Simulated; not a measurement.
# Ir4Si4, r2SCAN: a self-consistent calculation at fixed positions

Program: an electronic-structure code (development build), plane waves with its own PAW datasets. The cell is a known structure type with other elements put in, at an estimated volume. It was generated, and needn't be a real material.

## Input

Lengths are in Å, energies in eV and positions fractional. Keys for the starting density, mixing and convergence are left out.

```yaml
crystal:
  lattice:
    - [4.706808, 0.0, 0.0]
    - [0.0, 4.68629, 0.0]
    - [2.224716, 0.0, 5.107123]
  atoms:
    - { symbol: Ir, position: [0.2, 0.8501, 0.1006] }
    - { symbol: Ir, position: [0.3, 0.3501, 0.3994] }
    - { symbol: Ir, position: [0.8, 0.1499, 0.8994] }
    - { symbol: Ir, position: [0.7, 0.6499, 0.6006] }
    - { symbol: Si, position: [0.197, 0.862, 0.606] }
    - { symbol: Si, position: [0.303, 0.362, 0.894] }
    - { symbol: Si, position: [0.803, 0.138, 0.394] }
    - { symbol: Si, position: [0.697, 0.638, 0.106] }
kpoints:
  mp_grid: { grid: [4, 4, 4], shift: [0.0, 0.0, 0.0] }
magnetization:
  spin_polarized: false
scf:
  occupations: { method: tetrahedron }
  lower_state_search: "off"
hamiltonian:
  pseudopotentials: { kind: paw }
  xc: r2scan
basis:
  ecutwfc: 500
```

## Result

- Free energy: -50355.3352 eV per cell, -6294.4169 eV per atom (its zero depends on the PAW datasets)
- Valence electrons: 84
- k-points at the start of the run: 30
- Spin: not polarised

Electrons near each atom are the smooth valence density's integral over a sphere (radii in Å: Ir 1.40, Si 1.40). The spheres may overlap, only waves up to 11 Å⁻¹ are summed, and the values aren't ionic charges.

| Atom | Electrons |
|---|---|
| Ir 1 | 16.24 |
| Ir 2 | 16.24 |
| Ir 3 | 16.24 |
| Ir 4 | 16.24 |
| Si 5 | 3.75 |
| Si 6 | 3.75 |
| Si 7 | 3.75 |
| Si 8 | 3.75 |

Long-wave Fourier components of the smooth valence density, as the integral over the cell of the density times exp(-iG·r), in electrons:

| h k l | d, Å | Re | Im |
|---|---|---|---|
| 1 0 1 | 4.233 | -13.4 | 0.00 |
| 0 1 1 | 3.453 | 18.4 | 0.00 |
| 0 1 -1 | 3.453 | 18.4 | 0.00 |
| 1 1 0 | 3.174 | 8.75 | 0.00 |
| 1 -1 0 | 3.174 | 8.75 | 0.00 |
| 1 1 1 | 3.141 | 28.8 | 0.00 |
| 1 -1 1 | 3.141 | -28.8 | 0.00 |
| 1 0 -1 | 2.792 | 27.4 | 0.00 |
| 0 0 2 | 2.554 | 10.6 | 0.00 |
| 1 1 -1 | 2.398 | 13.9 | 0.00 |
| 1 -1 -1 | 2.398 | -13.9 | 0.00 |
| 1 1 2 | 2.356 | -15.0 | 0.00 |
| 1 -1 2 | 2.356 | -15.0 | 0.00 |
| 0 2 0 | 2.343 | -9.25 | 0.00 |

This state isn't known to be the ground state.
